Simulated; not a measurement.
# Cu4Cr8O16F, r2SCAN: a self-consistent calculation at fixed positions

Program: an electronic-structure code (development build), plane waves with its own PAW datasets. The cell is a crystal's, with a point defect. It was generated, and needn't be a real material.

## Input

Lengths are in Å, energies in eV and positions fractional. Keys for the starting density, mixing and convergence are left out.

```yaml
crystal:
  lattice:
    - [-6.328001, -0.040915, 7.759934]
    - [2.987137, -2.987555, 3.758773]
    - [2.98811, 2.948586, 3.727823]
  atoms:
    - { symbol: Cu, position: [0.185509, 0.946295, 0.433625] }
    - { symbol: Cu, position: [0.68956, 0.460317, 0.936098] }
    - { symbol: Cu, position: [0.27885, 0.576946, 0.051024] }
    - { symbol: Cu, position: [0.814016, 0.06743, 0.562982] }
    - { symbol: Cr, position: [0.007097, 0.985233, 0.991732] }
    - { symbol: Cr, position: [0.508601, 0.503867, 0.452717] }
    - { symbol: Cr, position: [0.003699, 0.519865, 0.99999] }
    - { symbol: Cr, position: [0.498021, 0.995488, 0.533492] }
    - { symbol: Cr, position: [0.991627, 0.516111, 0.498852] }
    - { symbol: Cr, position: [0.490208, 0.013005, 0.001835] }
    - { symbol: Cr, position: [0.251407, 0.257634, 0.730333] }
    - { symbol: Cr, position: [0.743926, 0.754109, 0.250772] }
    - { symbol: O, position: [0.128688, 0.60605, 0.639934] }
    - { symbol: O, position: [0.630891, 0.085667, 0.166827] }
    - { symbol: O, position: [0.398017, 0.35833, 0.857907] }
    - { symbol: O, position: [0.895008, 0.859787, 0.350397] }
    - { symbol: O, position: [0.130434, 0.190541, 0.081191] }
    - { symbol: O, position: [0.619615, 0.666005, 0.598785] }
    - { symbol: O, position: [0.11434, 0.645797, 0.153475] }
    - { symbol: O, position: [0.611841, 0.121489, 0.64405] }
    - { symbol: O, position: [0.35648, 0.928316, 0.830277] }
    - { symbol: O, position: [0.874598, 0.433781, 0.358199] }
    - { symbol: O, position: [0.374482, 0.848436, 0.349421] }
    - { symbol: O, position: [0.869258, 0.340864, 0.884154] }
    - { symbol: O, position: [0.380351, 0.330714, 0.416011] }
    - { symbol: O, position: [0.879525, 0.859663, 0.894504] }
    - { symbol: O, position: [0.102955, 0.16026, 0.667754] }
    - { symbol: O, position: [0.584455, 0.66764, 0.121787] }
    - { symbol: F, position: [0.692438, 0.814067, 0.940474] }
kpoints:
  mp_grid: { grid: [2, 4, 4], shift: [0.5, 0.5, 0.0] }
magnetization:
  spin_polarized: false
scf:
  occupations: { method: fermi_dirac, width: 0.0594 }
  lower_state_search: "off"
hamiltonian:
  pseudopotentials: { kind: paw }
  xc: r2scan
basis:
  ecutwfc: 500
```

## Result

- Free energy: -63480.1762 eV per cell, -2188.9716 eV per atom (its zero depends on the PAW datasets)
- Energy extrapolated to zero smearing: -63479.9638 eV per cell
- Valence electrons: 291
- k-points at the start of the run: 16
- Spin: not polarised

Electrons near each atom are the smooth valence density's integral over a sphere (radii in Å: Cu 1.40, Cr 1.40, O 0.95, F 0.96). The spheres may overlap, only waves up to 11 Å⁻¹ are summed, and the values aren't ionic charges.

| Atom | Electrons |
|---|---|
| Cu 1 | 19.02 |
| Cu 2 | 19.33 |
| Cu 3 | 19.25 |
| Cu 4 | 19.00 |
| Cr 5 | 14.58 |
| Cr 6 | 14.47 |
| Cr 7 | 14.02 |
| Cr 8 | 14.51 |
| Cr 9 | 14.67 |
| Cr 10 | 14.47 |
| Cr 11 | 14.61 |
| Cr 12 | 14.69 |
| O 13 | 5.76 |
| O 14 | 5.73 |
| O 15 | 5.73 |
| O 16 | 5.78 |
| O 17 | 5.74 |
| O 18 | 5.77 |
| O 19 | 5.92 |
| O 20 | 5.81 |
| O 21 | 5.79 |
| O 22 | 5.83 |
| O 23 | 5.70 |
| O 24 | 5.69 |
| O 25 | 5.80 |
| O 26 | 5.83 |
| O 27 | 5.84 |
| O 28 | 6.04 |
| F 29 | 7.09 |

Long-wave Fourier components of the smooth valence density, as its integral over the cell times exp(-iG·r), in electrons:

| h k l | d, Å | Re | Im |
|---|---|---|---|
| 1 0 0 | 9.786 | 0.93 | 3.81 |
| 0 1 0 | 5.028 | 3.81 | 11.8 |
| 0 0 1 | 4.999 | 6.12 | 3.56 |
| 2 0 0 | 4.893 | -2.92 | -9.82 |
| 1 1 0 | 4.706 | -16.1 | 2.25 |
| 0 1 1 | 4.681 | 8.56 | 14.7 |
| 1 0 1 | 4.659 | 4.15 | 2.12 |
| 1 1 1 | 4.620 | -4.78 | -3.44 |
| 1 -1 0 | 4.270 | 1.52 | 0.31 |
| 1 0 -1 | 4.270 | 2.51 | 3.87 |
| 1 -1 -1 | 3.913 | 3.66 | 1.79 |
| 2 1 1 | 3.809 | 11.3 | 6.61 |
| 2 1 0 | 3.736 | 9.54 | 1.90 |
| 2 0 1 | 3.701 | -8.82 | -11.6 |

This state isn't known to be the ground state.
